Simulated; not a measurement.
# YZr6Ge6, LDA: a self-consistent calculation at fixed positions

Program: an electronic-structure code (development build), plane waves with its own PAW datasets. The cell is a known structure type with other elements put in, at an estimated volume. It was generated, and needn't be a real material.

## Input

Lengths are in Å, energies in eV and positions fractional. Keys for the starting density, mixing and convergence are left out.

```yaml
crystal:
  lattice:
    - [2.702014, 4.680022, 0.0]
    - [-2.702014, 4.680022, 0.0]
    - [0.0, 0.0, 8.928986]
  atoms:
    - { symbol: "Y", position: [0.0, 0.0, 0.5] }
    - { symbol: Zr, position: [0.5, 0.5, 0.25074] }
    - { symbol: Zr, position: [0.5, 0.0, 0.25074] }
    - { symbol: Zr, position: [0.0, 0.5, 0.25074] }
    - { symbol: Zr, position: [0.0, 0.5, 0.74926] }
    - { symbol: Zr, position: [0.5, 0.0, 0.74926] }
    - { symbol: Zr, position: [0.5, 0.5, 0.74926] }
    - { symbol: Ge, position: [0.0, 0.0, 0.17046] }
    - { symbol: Ge, position: [0.0, 0.0, 0.82954] }
    - { symbol: Ge, position: [0.6667, 0.6666, 0.0] }
    - { symbol: Ge, position: [0.3334, 0.3333, 0.0] }
    - { symbol: Ge, position: [0.6667, 0.6666, 0.5] }
    - { symbol: Ge, position: [0.3334, 0.3333, 0.5] }
kpoints:
  mp_grid: { grid: [4, 4, 2], shift: [0.0, 0.0, 0.0] }
magnetization:
  spin_polarized: false
scf:
  occupations: { method: cold, width: 0.1801 }
  lower_state_search: "off"
hamiltonian:
  pseudopotentials: { kind: paw }
  xc: lda
basis:
  ecutwfc: 420
```

## Result

- Free energy: -53509.4177 eV per cell, -4116.1091 eV per atom (its zero depends on the PAW datasets)
- Energy extrapolated to zero smearing: -53509.4155 eV per cell
- Valence electrons: 167
- k-points at the start of the run: 14
- Spin: not polarised

Electrons near each atom are the smooth valence density's integral over a sphere (radii in Å: Y 1.40, Zr 1.40, Ge 1.40). The spheres may overlap, only waves up to 11 Å⁻¹ are summed, and the values aren't ionic charges.

| Atom | Electrons |
|---|---|
| Y 1 | 9.08 |
| Zr 2 | 10.68 |
| Zr 3 | 10.68 |
| Zr 4 | 10.68 |
| Zr 5 | 10.68 |
| Zr 6 | 10.68 |
| Zr 7 | 10.68 |
| Ge 8 | 13.21 |
| Ge 9 | 13.21 |
| Ge 10 | 13.25 |
| Ge 11 | 13.25 |
| Ge 12 | 13.49 |
| Ge 13 | 13.49 |

Long-wave Fourier components of the smooth valence density, as its integral over the cell times exp(-iG·r), in electrons:

| h k l | d, Å | Re | Im |
|---|---|---|---|
| 0 0 1 | 8.929 | 2.50 | 0.00 |
| 0 1 0 | 4.680 | -9.77 | -0.01 |
| 1 0 0 | 4.680 | -9.77 | 0.01 |
| 1 1 0 | 4.680 | -9.76 | 0.00 |
| 0 0 2 | 4.465 | -9.95 | 0.00 |
| 0 1 1 | 4.145 | 3.78 | 0.00 |
| 0 1 -1 | 4.145 | 3.78 | 0.00 |
| 1 0 1 | 4.145 | 3.78 | 0.00 |
| 1 0 -1 | 4.145 | 3.78 | 0.00 |
| 1 1 1 | 4.145 | 3.78 | 0.00 |
| 1 1 -1 | 4.145 | 3.78 | 0.00 |
| 0 1 2 | 3.230 | -12.4 | -0.01 |
| 0 1 -2 | 3.230 | -12.4 | -0.01 |
| 1 0 2 | 3.230 | -12.4 | 0.01 |

This state isn't known to be the ground state.
